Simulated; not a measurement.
# Sm3Pd3Hg3, r2SCAN: a self-consistent calculation at fixed positions

Program: an electronic-structure code (development build), plane waves with its own PAW datasets. The cell is strained, with displaced atoms. It was generated, and needn't be a real material.

## Input

Lengths are in Å, energies in eV and positions fractional. Keys for the starting density, mixing and convergence are left out.

```yaml
crystal:
  lattice:
    - [3.754711, 6.718168, 0.046068]
    - [-3.929298, 6.818966, -0.056644]
    - [0.051349, -0.003053, 3.941779]
  atoms:
    - { symbol: Sm, position: [0.59976, 0.402142, 0.504027] }
    - { symbol: Sm, position: [0.402186, 0.992495, 0.495924] }
    - { symbol: Sm, position: [0.008056, 0.597539, 0.50202] }
    - { symbol: Pd, position: [0.008714, 0.989611, 0.4968] }
    - { symbol: Pd, position: [0.333931, 0.33164, 0.00062] }
    - { symbol: Pd, position: [0.665779, 0.671383, 0.006749] }
    - { symbol: Hg, position: [0.245588, 0.75561, 0.010499] }
    - { symbol: Hg, position: [0.729931, 0.005141, 0.008158] }
    - { symbol: Hg, position: [0.99388, 0.262341, 0.002492] }
kpoints:
  mp_grid: { grid: [3, 3, 5], shift: [0.0, 0.0, 0.5] }
magnetization:
  spin_polarized: false
scf:
  occupations: { method: fermi_dirac }
  lower_state_search: standard
hamiltonian:
  pseudopotentials: { kind: paw }
  xc: r2scan
basis:
  ecutwfc: 500
```

## Result

- Free energy: -87206.6577 eV per cell, -9689.6286 eV per atom (its zero depends on the PAW datasets)
- Energy extrapolated to zero smearing: -87206.4192 eV per cell
- Valence electrons: 162
- k-points at the start of the run: 23
- Spin: not polarised

Electrons near each atom are the smooth valence density's integral over a sphere (radii in Å: Sm 1.40, Pd 1.40, Hg 1.40). The spheres may overlap, only waves up to 11 Å⁻¹ are summed, and the values aren't ionic charges.

| Atom | Electrons |
|---|---|
| Sm 1 | 13.66 |
| Sm 2 | 13.69 |
| Sm 3 | 13.67 |
| Pd 4 | 17.40 |
| Pd 5 | 17.35 |
| Pd 6 | 17.35 |
| Hg 7 | 18.74 |
| Hg 8 | 18.70 |
| Hg 9 | 18.69 |

Long-wave Fourier components of the smooth valence density, as its integral over the cell times exp(-iG·r), in electrons:

| h k l | d, Å | Re | Im |
|---|---|---|---|
| 1 1 0 | 6.767 | 7.28 | -0.03 |
| 0 1 0 | 6.755 | 9.07 | 1.32 |
| 1 0 0 | 6.606 | 7.44 | -0.92 |
| 0 0 1 | 3.941 | 26.7 | -2.81 |
| 1 2 0 | 3.935 | 12.5 | 8.93 |
| 2 1 0 | 3.846 | 13.6 | -10.4 |
| 1 -1 0 | 3.840 | 7.74 | 5.78 |
| 0 1 -1 | 3.440 | -7.12 | -0.37 |
| 1 0 1 | 3.418 | -7.35 | 1.54 |
| 1 1 -1 | 3.407 | -8.34 | 0.36 |
| 1 1 1 | 3.404 | -8.67 | -0.51 |
| 2 2 0 | 3.383 | 1.58 | -1.47 |
| 0 2 0 | 3.378 | 1.54 | 5.05 |
| 0 1 1 | 3.369 | -4.67 | -2.84 |

This state isn't known to be the ground state.
